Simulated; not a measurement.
# Se4Nb2Na2, r2SCAN: a self-consistent calculation at fixed positions

Program: an electronic-structure code (development build), plane waves with its own PAW datasets. The cell matches entry 1538426 of the Crystallography Open Database, at 0.971 times its volume per atom.

## Input

Lengths are in Å, energies in eV and positions fractional. Keys for the starting density, mixing and convergence are left out.

```yaml
crystal:
  lattice:
    - [3.44144519, 0.0, 0.0]
    - [-1.7207226, 2.9803747, 0.0]
    - [0.0, 0.0, 15.21324707]
  atoms:
    - { symbol: Se, position: [0.3333, 0.6667, 0.141] }
    - { symbol: Se, position: [0.6666, 0.3333, 0.641] }
    - { symbol: Se, position: [0.3333, 0.6667, 0.359] }
    - { symbol: Se, position: [0.6667, 0.3334, 0.859] }
    - { symbol: Nb, position: [0.0, 0.0, 0.25] }
    - { symbol: Nb, position: [0.0, 0.0, 0.75] }
    - { symbol: Na, position: [0.0, 0.0, 0.0] }
    - { symbol: Na, position: [0.0, 0.0, 0.5] }
kpoints:
  mp_grid: { grid: [6, 6, 2], shift: [0.0, 0.0, 0.5] }
magnetization:
  spin_polarized: false
scf:
  occupations: { method: fermi_dirac }
  lower_state_search: "off"
hamiltonian:
  pseudopotentials: { kind: paw }
  xc: r2scan
basis:
  ecutwfc: 500
```

## Result

- Free energy: -34026.3226 eV per cell, -4253.2903 eV per atom (its zero depends on the PAW datasets)
- Energy extrapolated to zero smearing: -34026.3201 eV per cell
- Valence electrons: 108
- k-points at the start of the run: 21
- Spin: not polarised

Electrons near each atom are the smooth valence density's integral over a sphere (radii in Å: Se 1.40, Nb 1.40, Na 1.40). The spheres may overlap, only waves up to 11 Å⁻¹ are summed, and the values aren't ionic charges.

| Atom | Electrons |
|---|---|
| Se 1 | 15.28 |
| Se 2 | 15.28 |
| Se 3 | 15.28 |
| Se 4 | 15.28 |
| Nb 5 | 11.47 |
| Nb 6 | 11.47 |
| Na 7 | 8.29 |
| Na 8 | 8.29 |

Long-wave Fourier components of the smooth valence density, as the integral over the cell of the density times exp(-iG·r), in electrons:

| h k l | d, Å | Re | Im |
|---|---|---|---|
| 0 0 2 | 7.607 | -18.4 | 0.00 |
| 0 0 4 | 3.803 | -14.7 | 0.00 |
| 1 -1 0 | 2.980 | 4.94 | -0.01 |
| 0 1 0 | 2.980 | 4.95 | 0.00 |
| 1 0 0 | 2.980 | 4.95 | 0.00 |
| 1 -1 1 | 2.925 | 28.8 | 0.01 |
| 1 -1 -1 | 2.925 | -28.8 | -0.01 |
| 0 1 1 | 2.925 | 28.8 | 0.00 |
| 0 1 -1 | 2.925 | -28.8 | 0.01 |
| 1 0 1 | 2.925 | -28.8 | 0.00 |
| 1 0 -1 | 2.925 | 28.8 | 0.01 |
| 1 -1 2 | 2.775 | 4.71 | 0.00 |
| 1 -1 -2 | 2.775 | 4.71 | 0.00 |
| 0 1 2 | 2.775 | 4.71 | -0.01 |

This state isn't known to be the ground state.
